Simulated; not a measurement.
# Rh3Pa, PBE: a self-consistent calculation at fixed positions

Program: an electronic-structure code (development build), plane waves with its own PAW datasets. The cell matches entry 1523566 of the Crystallography Open Database, at 1.014 times its volume per atom.

## Input

Lengths are in Å, energies in eV and positions fractional. Keys for the starting density, mixing and convergence are left out.

```yaml
crystal:
  lattice:
    - [4.055809, 0.0, 0.0]
    - [0.0, 4.055809, 0.0]
    - [0.0, 0.0, 4.055809]
  atoms:
    - { symbol: Rh, position: [0.0, 0.5, 0.5] }
    - { symbol: Rh, position: [0.5, 0.0, 0.5] }
    - { symbol: Rh, position: [0.5, 0.5, 0.0] }
    - { symbol: Pa, position: [0.0, 0.0, 0.0] }
kpoints:
  mp_grid: { grid: [5, 5, 5], shift: [0.0, 0.0, 0.0] }
magnetization:
  spin_polarized: false
scf:
  occupations: { method: fermi_dirac }
  lower_state_search: "off"
hamiltonian:
  pseudopotentials: { kind: paw }
  xc: pbe
basis:
  ecutwfc: 420
```

## Result

- Free energy: -32860.0620 eV per cell, -8215.0155 eV per atom (its zero depends on the PAW datasets)
- Energy extrapolated to zero smearing: -32859.9990 eV per cell
- Valence electrons: 64
- k-points at the start of the run: 10
- Spin: not polarised

Electrons near each atom are the smooth valence density's integral over a sphere (radii in Å: Rh 1.40, Pa 1.40). The spheres may overlap, only waves up to 11 Å⁻¹ are summed, and the values aren't ionic charges.

| Atom | Electrons |
|---|---|
| Rh 1 | 16.39 |
| Rh 2 | 16.39 |
| Rh 3 | 16.39 |
| Pa 4 | 9.93 |

Long-wave Fourier components of the smooth valence density, as its integral over the cell times exp(-iG·r), in electrons:

| h k l | d, Å | Re | Im |
|---|---|---|---|
| 0 0 1 | 4.056 | -5.85 | 0.00 |
| 0 1 0 | 4.056 | -5.85 | 0.00 |
| 1 0 0 | 4.056 | -5.85 | 0.00 |
| 0 1 1 | 2.868 | -6.01 | 0.00 |
| 0 1 -1 | 2.868 | -6.01 | 0.00 |
| 1 0 1 | 2.868 | -6.01 | 0.00 |
| 1 0 -1 | 2.868 | -6.01 | 0.00 |
| 1 1 0 | 2.868 | -6.01 | 0.00 |
| 1 -1 0 | 2.868 | -6.01 | 0.00 |
| 1 1 1 | 2.342 | 27.5 | 0.00 |
| 1 1 -1 | 2.342 | 27.5 | 0.00 |
| 1 -1 1 | 2.342 | 27.5 | 0.00 |
| 1 -1 -1 | 2.342 | 27.5 | 0.00 |
| 0 0 2 | 2.028 | 22.0 | 0.00 |

This state isn't known to be the ground state.
